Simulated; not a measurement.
# S, a composed functional: a self-consistent calculation at fixed positions

Program: an electronic-structure code (development build), plane waves with its own PAW datasets. The system is an isolated atom, molecule or cluster in a periodic box.

## Input

Lengths are in Å, energies in eV and positions fractional. Keys for the starting density, mixing and convergence are left out.

```yaml
crystal:
  lattice:
    - [11.505728, 0.0, 0.0]
    - [0.0, 9.42011, 0.0]
    - [0.0, 0.0, 10.816123]
  atoms:
    - { symbol: S, position: [0.91004, 0.711393, 0.818116] }
kpoints:
  mp_grid: { grid: [1, 1, 1], shift: [0.0, 0.0, 0.0] }
magnetization:
  spin_polarized: false
scf:
  occupations: { method: fermi_dirac }
  lower_state_search: "off"
hamiltonian:
  pseudopotentials: { kind: paw }
  xc: { exchange: r2scan, correlation: pbesol }
basis:
  ecutwfc: 500
```

## Result

- Free energy: -904.2252 eV per cell, -904.2252 eV per atom (its zero depends on the PAW datasets)
- Energy extrapolated to zero smearing: -904.0343 eV per cell
- Valence electrons: 6
- k-points at the start of the run: 1
- Spin: not polarised

Electrons near each atom are the smooth valence density's integral over a sphere (radii in Å: S 1.32). The spheres may overlap, only waves up to 11 Å⁻¹ are summed, and the values aren't ionic charges.

| Atom | Electrons |
|---|---|
| S 1 | 4.71 |

Long-wave Fourier components of the smooth valence density, as its integral over the cell times exp(-iG·r), in electrons:

| h k l | d, Å | Re | Im |
|---|---|---|---|
| 1 0 0 | 11.506 | 4.76 | 3.02 |
| 0 0 1 | 10.816 | 2.32 | 5.09 |
| 0 1 0 | 9.420 | -1.31 | 5.31 |
| 1 0 1 | 7.881 | -0.72 | 5.21 |
| 1 0 -1 | 7.881 | 4.40 | -2.87 |
| 1 1 0 | 7.289 | -3.72 | 3.55 |
| 1 -1 0 | 7.289 | 1.63 | -4.88 |
| 0 1 1 | 7.104 | -5.01 | 0.94 |
| 0 1 -1 | 7.104 | 4.00 | 3.17 |
| 1 1 1 | 6.044 | -4.46 | -1.78 |
| 1 1 -1 | 6.044 | 1.58 | 4.53 |
| 1 -1 1 | 6.044 | 4.77 | -0.51 |
| 1 -1 -1 | 6.044 | -3.51 | -3.27 |
| 2 0 0 | 5.753 | 2.00 | 4.24 |

This state isn't known to be the ground state.
